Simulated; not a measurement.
# Li4Pt2In2Sr2H2I2, PBE: a self-consistent calculation at fixed positions

Program: an electronic-structure code (development build), plane waves with its own PAW datasets. The cell is a stack of two films. It was generated, and needn't be a real material.

## Input

Lengths are in Å, energies in eV and positions fractional. Keys for the starting density, mixing and convergence are left out.

```yaml
crystal:
  lattice:
    - [5.497691, 0.032873, -0.023139]
    - [0.027227, 4.51497, -0.0246]
    - [-0.053336, -0.068462, 12.543851]
  atoms:
    - { symbol: Li, position: [0.422629, 0.168774, 0.107097] }
    - { symbol: Li, position: [0.920597, 0.679648, 0.315689] }
    - { symbol: Li, position: [0.696538, 0.693551, 0.098724] }
    - { symbol: Li, position: [0.17749, 0.162283, 0.319465] }
    - { symbol: Pt, position: [0.912528, 0.169473, 0.116654] }
    - { symbol: Pt, position: [0.441511, 0.65682, 0.322793] }
    - { symbol: In, position: [0.184771, 0.662083, 0.110911] }
    - { symbol: In, position: [0.659093, 0.172706, 0.318194] }
    - { symbol: Sr, position: [0.366447, 0.969179, 0.791275] }
    - { symbol: Sr, position: [0.862075, 0.474466, 0.627637] }
    - { symbol: H, position: [0.869226, 0.976341, 0.714633] }
    - { symbol: H, position: [0.373802, 0.468207, 0.713496] }
    - { symbol: I, position: [0.384497, 0.983311, 0.558592] }
    - { symbol: I, position: [0.883774, 0.465334, 0.86523] }
kpoints:
  mp_grid: { grid: [4, 4, 2], shift: [0.5, 0.0, 0.5] }
magnetization:
  spin_polarized: false
scf:
  occupations: { method: fermi_dirac }
  lower_state_search: "off"
hamiltonian:
  pseudopotentials: { kind: paw }
  xc: pbe
basis:
  ecutwfc: 420
```

## Result

- Free energy: -59212.4398 eV per cell, -4229.4600 eV per atom (its zero depends on the PAW datasets)
- Energy extrapolated to zero smearing: -59212.3782 eV per cell
- Valence electrons: 130
- k-points at the start of the run: 16
- Spin: not polarised

Electrons near each atom are the smooth valence density's integral over a sphere (radii in Å: Li 1.40, Pt 1.40, In 1.40, Sr 1.40, H 0.66, I 1.40). The spheres may overlap, only waves up to 11 Å⁻¹ are summed, and the values aren't ionic charges.

| Atom | Electrons |
|---|---|
| Li 1 | 2.82 |
| Li 2 | 2.80 |
| Li 3 | 2.89 |
| Li 4 | 2.82 |
| Pt 5 | 16.96 |
| Pt 6 | 17.02 |
| In 7 | 11.56 |
| In 8 | 11.69 |
| Sr 9 | 8.02 |
| Sr 10 | 8.00 |
| H 11 | 0.62 |
| H 12 | 0.63 |
| I 13 | 15.15 |
| I 14 | 15.14 |

Long-wave Fourier components of the smooth valence density, as its integral over the cell times exp(-iG·r), in electrons:

| h k l | d, Å | Re | Im |
|---|---|---|---|
| 0 0 1 | 12.543 | 2.89 | -19.5 |
| 0 0 2 | 6.271 | -15.4 | -7.05 |
| 1 0 0 | 5.497 | -2.76 | 2.07 |
| 1 0 -1 | 5.051 | 30.3 | 0.15 |
| 1 0 1 | 5.019 | 29.4 | 16.4 |
| 0 1 0 | 4.514 | -0.84 | -1.95 |
| 0 1 -1 | 4.263 | -12.6 | -4.04 |
| 0 1 1 | 4.233 | -10.4 | -8.30 |
| 0 0 3 | 4.181 | -2.25 | -0.08 |
| 1 0 -2 | 4.151 | 14.7 | 9.50 |
| 1 0 2 | 4.117 | -3.17 | -20.3 |
| 0 1 -2 | 3.683 | 11.2 | 14.6 |
| 0 1 2 | 3.645 | 2.59 | -16.1 |
| 1 1 0 | 3.509 | 5.19 | -25.2 |

This state isn't known to be the ground state.
